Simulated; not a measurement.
# Li4Cl4O8, r2SCAN: a self-consistent calculation at fixed positions

Program: an electronic-structure code (development build), plane waves with its own PAW datasets. The cell is strained, with displaced atoms. It was generated, and needn't be a real material.

## Input

Lengths are in Å, energies in eV and positions fractional. Keys for the starting density, mixing and convergence are left out.

```yaml
crystal:
  lattice:
    - [4.649087, -0.045772, 0.012183]
    - [-0.045772, 4.678676, -0.046849]
    - [0.026567, -0.102164, 10.10064]
  atoms:
    - { symbol: Li, position: [0.274308, 0.739606, 0.247474] }
    - { symbol: Li, position: [0.767836, 0.260117, 0.747268] }
    - { symbol: Li, position: [0.736048, 0.256298, 0.253713] }
    - { symbol: Li, position: [0.270567, 0.738323, 0.750067] }
    - { symbol: Cl, position: [0.752363, 0.746722, 0.0862] }
    - { symbol: Cl, position: [0.761371, 0.72949, 0.567553] }
    - { symbol: Cl, position: [0.233264, 0.264543, 0.436111] }
    - { symbol: Cl, position: [0.256395, 0.261135, 0.924775] }
    - { symbol: O, position: [0.544685, 0.541921, 0.15583] }
    - { symbol: O, position: [0.941868, 0.571859, 0.659997] }
    - { symbol: O, position: [0.957941, 0.950829, 0.158605] }
    - { symbol: O, position: [0.553891, 0.931996, 0.664812] }
    - { symbol: O, position: [0.064853, 0.426508, 0.342563] }
    - { symbol: O, position: [0.436837, 0.450761, 0.846514] }
    - { symbol: O, position: [0.447967, 0.068747, 0.342811] }
    - { symbol: O, position: [0.06201, 0.06384, 0.840398] }
kpoints:
  mp_grid: { grid: [4, 4, 2], shift: [0.0, 0.0, 0.5] }
magnetization:
  spin_polarized: false
scf:
  occupations: { method: gaussian, width: 0.1531 }
  lower_state_search: "off"
hamiltonian:
  pseudopotentials: { kind: paw }
  xc: r2scan
basis:
  ecutwfc: 500
```

## Result

- Free energy: -9693.5804 eV per cell, -605.8488 eV per atom (its zero depends on the PAW datasets)
- Energy extrapolated to zero smearing: -9693.5804 eV per cell
- Valence electrons: 88
- k-points at the start of the run: 16
- Spin: not polarised

Electrons near each atom are the smooth valence density's integral over a sphere (radii in Å: Li 1.40, Cl 1.28, O 0.95). The spheres may overlap, only waves up to 11 Å⁻¹ are summed, and the values aren't ionic charges.

| Atom | Electrons |
|---|---|
| Li 1 | 3.78 |
| Li 2 | 3.65 |
| Li 3 | 3.92 |
| Li 4 | 4.06 |
| Cl 5 | 7.77 |
| Cl 6 | 7.45 |
| Cl 7 | 7.56 |
| Cl 8 | 8.03 |
| O 9 | 5.91 |
| O 10 | 5.98 |
| O 11 | 5.88 |
| O 12 | 5.72 |
| O 13 | 5.99 |
| O 14 | 6.03 |
| O 15 | 5.75 |
| O 16 | 5.89 |

Long-wave Fourier components of the smooth valence density, as its integral over the cell times exp(-iG·r), in electrons:

| h k l | d, Å | Re | Im |
|---|---|---|---|
| 0 0 1 | 10.099 | -0.20 | -0.06 |
| 0 0 2 | 5.050 | -14.4 | -0.24 |
| 0 1 0 | 4.677 | -2.06 | -0.79 |
| 1 0 0 | 4.648 | -0.08 | -1.35 |
| 0 1 -1 | 4.277 | 1.53 | 0.01 |
| 1 0 1 | 4.231 | -0.73 | -0.35 |
| 1 0 -1 | 4.215 | -1.30 | -1.10 |
| 0 1 1 | 4.212 | -1.12 | -0.36 |
| 0 1 -2 | 3.466 | -26.1 | -0.55 |
| 1 0 2 | 3.428 | 24.4 | -0.65 |
| 1 0 -2 | 3.412 | -22.8 | 0.08 |
| 0 1 2 | 3.398 | 23.8 | -0.54 |
| 0 0 3 | 3.366 | -1.70 | -0.78 |
| 1 -1 0 | 3.330 | 12.5 | 1.01 |

This state isn't known to be the ground state.
